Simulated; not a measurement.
# B2Ru2Sm, r2SCAN: a self-consistent calculation at fixed positions

Program: an electronic-structure code (development build), plane waves with its own PAW datasets. The cell is a crystal's, with a point defect. It was generated, and needn't be a real material.

## Input

Lengths are in Å, energies in eV and positions fractional. Keys for the starting density, mixing and convergence are left out.

```yaml
crystal:
  lattice:
    - [5.66492, 0.029682, -0.050208]
    - [-2.806755, 4.798901, 0.065638]
    - [-0.027181, 0.025338, 3.020527]
  atoms:
    - { symbol: B, position: [0.327984, 0.65008, 0.019117] }
    - { symbol: B, position: [0.672833, 0.35459, 0.010658] }
    - { symbol: Ru, position: [0.490007, 0.974626, 0.479983] }
    - { symbol: Ru, position: [0.489705, 0.486323, 0.544212] }
    - { symbol: Sm, position: [0.983025, 0.997085, 0.030277] }
kpoints:
  mp_grid: { grid: [4, 4, 6], shift: [0.5, 0.0, 0.0] }
magnetization:
  spin_polarized: false
scf:
  occupations: { method: fermi_dirac }
  lower_state_search: standard
hamiltonian:
  pseudopotentials: { kind: paw }
  xc: r2scan
basis:
  ecutwfc: 500
```

## Result

- Free energy: -20347.3994 eV per cell, -4069.4799 eV per atom (its zero depends on the PAW datasets)
- Energy extrapolated to zero smearing: -20347.2907 eV per cell
- Valence electrons: 54
- k-points at the start of the run: 48
- Spin: not polarised

Electrons near each atom are the smooth valence density's integral over a sphere (radii in Å: B 1.15, Ru 1.40, Sm 1.40). The spheres may overlap, only waves up to 11 Å⁻¹ are summed, and the values aren't ionic charges.

| Atom | Electrons |
|---|---|
| B 1 | 2.81 |
| B 2 | 2.67 |
| Ru 3 | 15.29 |
| Ru 4 | 15.45 |
| Sm 5 | 13.74 |

Long-wave Fourier components of the smooth valence density, as its integral over the cell times exp(-iG·r), in electrons:

| h k l | d, Å | Re | Im |
|---|---|---|---|
| 1 0 0 | 4.905 | -16.1 | -0.36 |
| 1 -1 0 | 4.859 | 10.3 | 2.05 |
| 0 1 0 | 4.813 | 9.39 | 1.22 |
| 0 0 1 | 3.020 | -7.84 | -0.45 |
| 2 -1 0 | 2.832 | 10.3 | 0.90 |
| 1 1 0 | 2.805 | 10.3 | 0.29 |
| 1 -2 0 | 2.779 | -7.28 | 3.92 |
| 1 -1 -1 | 2.593 | 6.39 | -2.05 |
| 1 0 -1 | 2.579 | 22.1 | 4.29 |
| 0 1 1 | 2.578 | 6.43 | -5.10 |
| 1 0 1 | 2.564 | 22.3 | -0.74 |
| 0 1 -1 | 2.539 | 5.50 | 4.10 |
| 1 -1 1 | 2.538 | 6.94 | 2.00 |
| 2 0 0 | 2.452 | 20.9 | 3.43 |

This state isn't known to be the ground state.
